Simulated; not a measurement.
# Sb2Te4Sn, r2SCAN: a self-consistent calculation at fixed positions

Program: an electronic-structure code (development build), plane waves with its own PAW datasets. The cell is strained, with displaced atoms. It was generated, and needn't be a real material.

## Input

Lengths are in Å, energies in eV and positions fractional. Keys for the starting density, mixing and convergence are left out.

```yaml
crystal:
  lattice:
    - [4.327103, -0.025929, -0.051667]
    - [-2.186007, 3.72218, 0.054013]
    - [-2.337666, 1.354309, 13.876588]
  atoms:
    - { symbol: Sb, position: [0.381937, 0.557448, 0.291233] }
    - { symbol: Sb, position: [0.64382, 0.501645, 0.709887] }
    - { symbol: Te, position: [0.182515, 0.856221, 0.435746] }
    - { symbol: Te, position: [0.819305, 0.135339, 0.545982] }
    - { symbol: Sn, position: [0.011981, 0.015359, 0.987775] }
    - { symbol: Te, position: [0.298438, 0.723075, 0.864268] }
    - { symbol: Te, position: [0.694286, 0.256196, 0.155958] }
kpoints:
  mp_grid: { grid: [5, 5, 2], shift: [0.5, 0.0, 0.0] }
magnetization:
  spin_polarized: false
scf:
  occupations: { method: cold, width: 0.1204 }
  lower_state_search: "off"
hamiltonian:
  pseudopotentials: { kind: paw }
  xc: r2scan
basis:
  ecutwfc: 500
```

## Result

- Free energy: -47015.1811 eV per cell, -6716.4544 eV per atom (its zero depends on the PAW datasets)
- Energy extrapolated to zero smearing: -47015.1786 eV per cell
- Valence electrons: 108
- k-points at the start of the run: 26
- Spin: not polarised

Electrons near each atom are the smooth valence density's integral over a sphere (radii in Å: Sb 1.40, Te 1.40, Sn 1.40). The spheres may overlap, only waves up to 11 Å⁻¹ are summed, and the values aren't ionic charges.

| Atom | Electrons |
|---|---|
| Sb 1 | 12.91 |
| Sb 2 | 12.86 |
| Te 3 | 14.14 |
| Te 4 | 14.07 |
| Sn 5 | 12.07 |
| Te 6 | 14.08 |
| Te 7 | 14.03 |

Long-wave Fourier components of the smooth valence density, as the integral over the cell of the density times exp(-iG·r), in electrons:

| h k l | d, Å | Re | Im |
|---|---|---|---|
| 0 0 1 | 13.837 | -4.11 | -1.81 |
| 0 0 2 | 6.919 | 3.39 | 5.40 |
| 0 0 3 | 4.612 | -8.36 | 4.44 |
| 1 -1 -1 | 3.750 | 0.79 | -4.10 |
| 1 0 0 | 3.699 | -2.39 | 0.17 |
| 0 1 0 | 3.689 | 1.31 | 3.04 |
| 1 -1 0 | 3.678 | -8.79 | 2.47 |
| 1 0 -1 | 3.668 | 4.73 | -4.48 |
| 0 1 1 | 3.660 | -8.17 | -2.43 |
| 1 -1 -2 | 3.564 | 2.37 | 2.67 |
| 1 0 1 | 3.486 | -4.42 | -0.32 |
| 0 1 -1 | 3.476 | 7.55 | 0.68 |
| 0 0 4 | 3.459 | 4.91 | 8.06 |
| 1 0 -2 | 3.410 | -9.17 | -4.30 |

This state isn't known to be the ground state.
